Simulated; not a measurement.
# Ti2O6Y2, PBE: a self-consistent calculation at fixed positions

Program: an electronic-structure code (development build), plane waves with its own PAW datasets. The cell is a known structure type with other elements put in, at an estimated volume. It was generated, and needn't be a real material.

## Input

Lengths are in Å, energies in eV and positions fractional. Keys for the starting density, mixing and convergence are left out.

```yaml
crystal:
  lattice:
    - [0.0, 3.99694669, 3.99694669]
    - [3.99694669, 0.0, 3.99694669]
    - [3.99694669, 3.99694669, 0.0]
  atoms:
    - { symbol: Ti, position: [0.0, 0.0, 0.0], spin: 1.77 }
    - { symbol: Ti, position: [0.5, 0.5, 0.5], spin: 1.77 }
    - { symbol: O, position: [0.75, 0.25, 0.25], spin: 1.77 }
    - { symbol: O, position: [0.25, 0.75, 0.75], spin: 1.77 }
    - { symbol: O, position: [0.25, 0.75, 0.25], spin: 1.77 }
    - { symbol: O, position: [0.75, 0.25, 0.75], spin: 1.77 }
    - { symbol: O, position: [0.25, 0.25, 0.75], spin: 1.77 }
    - { symbol: O, position: [0.75, 0.75, 0.25], spin: 1.77 }
    - { symbol: "Y", position: [0.25, 0.25, 0.25], spin: 1.77 }
    - { symbol: "Y", position: [0.75, 0.75, 0.75], spin: 1.77 }
kpoints:
  mp_grid: { grid: [4, 4, 4], shift: [0.0, 0.0, 0.0] }
magnetization:
  spin_polarized: true
scf:
  occupations: { method: gaussian, width: 0.019 }
  lower_state_search: "off"
hamiltonian:
  pseudopotentials: { kind: paw }
  xc: pbe
basis:
  ecutwfc: 420
```

## Result

- Free energy: -16115.5107 eV per cell, -1611.5511 eV per atom (its zero depends on the PAW datasets)
- Valence electrons: 82
- Spin: collinear
- Total spin moment of the cell: about 0.8 μB

Electrons near each atom are the smooth valence density's integral over a sphere (radii in Å: Ti 1.40, O 0.95, Y 1.40). The spheres may overlap, only waves up to 11 Å⁻¹ are summed, and the values aren't ionic charges. The spin moments are the program's own, from other spheres that don't overlap.

| Atom | Electrons | Spin moment, μB |
|---|---|---|
| Ti 1 | 11.84 | 0.24 |
| Ti 2 | 11.84 | 0.24 |
| O 3 | 5.68 | 0.00 |
| O 4 | 5.68 | 0.00 |
| O 5 | 5.68 | 0.00 |
| O 6 | 5.68 | 0.00 |
| O 7 | 5.68 | 0.00 |
| O 8 | 5.68 | 0.00 |
| Y 9 | 8.57 | 0.04 |
| Y 10 | 8.57 | 0.04 |

Long-wave Fourier components of the smooth valence density, as the integral over the cell of the density times exp(-iG·r), in electrons:

| h k l | d, Å | Re | Im |
|---|---|---|---|
| 0 1 1 | 3.997 | 14.3 | 0.00 |
| 1 0 1 | 3.997 | 14.3 | 0.00 |
| 1 1 0 | 3.997 | 14.3 | 0.00 |
| 1 2 1 | 2.826 | 14.8 | 0.00 |
| 2 1 1 | 2.826 | 14.8 | 0.00 |
| 0 1 -1 | 2.826 | 14.8 | 0.00 |
| 1 0 -1 | 2.826 | 14.8 | 0.00 |
| 1 1 2 | 2.826 | 14.8 | 0.00 |
| 1 -1 0 | 2.826 | 14.8 | 0.00 |
| 0 0 2 | 2.308 | -17.6 | 0.00 |
| 0 2 0 | 2.308 | -17.6 | 0.00 |
| 2 0 0 | 2.308 | -17.6 | 0.00 |
| 2 2 2 | 2.308 | -17.6 | 0.00 |
| 0 2 2 | 1.998 | 33.3 | 0.00 |

This state isn't known to be the ground state.
